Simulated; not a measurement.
# H4Fe2W4, r2SCAN: a self-consistent calculation at fixed positions

Program: an electronic-structure code (development build), plane waves with its own PAW datasets. The cell is a known structure type with other elements put in, at an estimated volume. It was generated, and needn't be a real material.

## Input

Lengths are in Å, energies in eV and positions fractional. Keys for the starting density, mixing and convergence are left out.

```yaml
crystal:
  lattice:
    - [5.699104, 0.0, 0.0]
    - [0.0, 5.699104, 0.0]
    - [0.0, 0.0, 3.167059]
  atoms:
    - { symbol: H, position: [0.394, 0.894, 0.0] }
    - { symbol: H, position: [0.106, 0.394, 0.0] }
    - { symbol: H, position: [0.606, 0.106, 0.0] }
    - { symbol: H, position: [0.894, 0.606, 0.0] }
    - { symbol: Fe, position: [0.0, 0.0, 0.0] }
    - { symbol: Fe, position: [0.5, 0.5, 0.0] }
    - { symbol: W, position: [0.183, 0.683, 0.5] }
    - { symbol: W, position: [0.317, 0.183, 0.5] }
    - { symbol: W, position: [0.817, 0.317, 0.5] }
    - { symbol: W, position: [0.683, 0.817, 0.5] }
kpoints:
  mp_grid: { grid: [3, 3, 6], shift: [0.5, 0.5, 0.0] }
magnetization:
  spin_polarized: false
scf:
  occupations: { method: fermi_dirac, width: 0.0116 }
  lower_state_search: "off"
hamiltonian:
  pseudopotentials: { kind: paw }
  xc: r2scan
basis:
  ecutwfc: 500
```

## Result

- Free energy: -50617.0039 eV per cell, -5061.7004 eV per atom (its zero depends on the PAW datasets)
- Energy extrapolated to zero smearing: -50617.0026 eV per cell
- Valence electrons: 92
- k-points at the start of the run: 12
- Spin: not polarised

Electrons near each atom are the smooth valence density's integral over a sphere (radii in Å: H 0.66, Fe 1.40, W 1.40). The spheres may overlap, only waves up to 11 Å⁻¹ are summed, and the values aren't ionic charges.

| Atom | Electrons |
|---|---|
| H 1 | 0.57 |
| H 2 | 0.57 |
| H 3 | 0.57 |
| H 4 | 0.57 |
| Fe 5 | 16.19 |
| Fe 6 | 16.19 |
| W 7 | 12.41 |
| W 8 | 12.41 |
| W 9 | 12.41 |
| W 10 | 12.41 |

Long-wave Fourier components of the smooth valence density, as its integral over the cell times exp(-iG·r), in electrons:

| h k l | d, Å | Re | Im |
|---|---|---|---|
| 1 1 0 | 4.030 | 18.1 | 0.00 |
| 1 -1 0 | 4.030 | 18.1 | 0.00 |
| 0 0 1 | 3.167 | -4.93 | 0.00 |
| 0 2 0 | 2.850 | 4.55 | 0.00 |
| 2 0 0 | 2.850 | 4.55 | 0.00 |
| 1 2 0 | 2.549 | -14.7 | 0.00 |
| 1 -2 0 | 2.549 | 14.7 | 0.00 |
| 2 1 0 | 2.549 | 14.7 | 0.00 |
| 2 -1 0 | 2.549 | -14.7 | 0.00 |
| 1 1 1 | 2.490 | 22.8 | 0.00 |
| 1 1 -1 | 2.490 | 22.8 | 0.00 |
| 1 -1 1 | 2.490 | 22.8 | 0.00 |
| 1 -1 -1 | 2.490 | 22.8 | 0.00 |
| 0 2 1 | 2.118 | 29.5 | 0.00 |

This state isn't known to be the ground state.
